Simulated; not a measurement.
# Si2Rh2, a composed functional: a self-consistent calculation at fixed positions

Program: an electronic-structure code (development build), plane waves with its own PAW datasets. The cell is a crystal's, with a point defect. It was generated, and needn't be a real material.

## Input

Lengths are in Å, energies in eV and positions fractional. Keys for the starting density, mixing and convergence are left out.

```yaml
crystal:
  lattice:
    - [0.000924, 4.019071, -0.006131]
    - [4.033129, 0.000924, 0.000161]
    - [2.016827, 2.017541, -4.967298]
  atoms:
    - { symbol: Si, position: [0.324346, 0.396758, 0.242877], spin: 0.0 }
    - { symbol: Si, position: [0.585487, 0.641172, 0.765987], spin: 0.0 }
    - { symbol: Rh, position: [0.718358, 0.256096, 0.541494], spin: 1.0 }
    - { symbol: Rh, position: [0.248761, 0.689504, 0.506899], spin: -1.0 }
kpoints:
  mp_grid: { grid: [3, 3, 2], shift: [0, 0, 0] }
magnetization:
  spin_polarized: true
scf:
  occupations: { method: methfessel_paxton, width: 0.1312 }
hamiltonian:
  pseudopotentials: { kind: paw }
  xc:
    exchange: pbe
    correlation: pbe
    exx: { coeff: 0.341, omega: 0.106 }
basis:
  ecutwfc: 420
```

## Result

The hybrid ran on the mesh above. Its free energy and density were then corrected to a 5×5×4 mesh, by adding the change that a PBE run showed between the two meshes.

- Free energy: -14085.0108 eV per cell, -3521.2527 eV per atom (its zero depends on the PAW datasets)
- Valence electrons: 42
- k-points at the start of the run: 10
- Spin: collinear
- Total spin moment of the cell: about -0.1 μB

Electrons near each atom are the smooth valence density's integral over a sphere (radii in Å: Si 1.40, Rh 1.40). The spheres may overlap, only waves up to 11 Å⁻¹ are summed, and the values aren't ionic charges. The spin moments are the program's own, from other spheres that don't overlap.

| Atom | Electrons | Spin moment, μB |
|---|---|---|
| Si 1 | 3.67 | -0.01 |
| Si 2 | 3.83 | -0.01 |
| Rh 3 | 16.58 | -0.03 |
| Rh 4 | 16.61 | -0.01 |

Long-wave Fourier components of the smooth valence density, as its integral over the cell times exp(-iG·r), in electrons:

| h k l | d, Å | Re | Im |
|---|---|---|---|
| 0 0 1 | 4.964 | -27.6 | 4.29 |
| 0 1 0 | 3.737 | -7.47 | -0.59 |
| 0 1 1 | 3.736 | 5.47 | 0.50 |
| 1 0 1 | 3.729 | -2.81 | -0.63 |
| 1 0 0 | 3.721 | -4.51 | -0.85 |
| 1 1 1 | 2.848 | -18.0 | -2.19 |
| 1 -1 0 | 2.846 | -17.8 | 2.12 |
| 1 0 2 | 2.559 | 2.90 | -0.31 |
| 0 1 -1 | 2.558 | 2.53 | 0.53 |
| 0 1 2 | 2.558 | -6.81 | 0.81 |
| 1 0 -1 | 2.551 | 4.35 | 1.22 |
| 0 0 2 | 2.482 | 15.6 | -5.12 |
| 1 1 2 | 2.472 | 16.8 | -0.45 |
| 1 -1 1 | 2.471 | 17.1 | -3.76 |

This state isn't known to be the ground state.
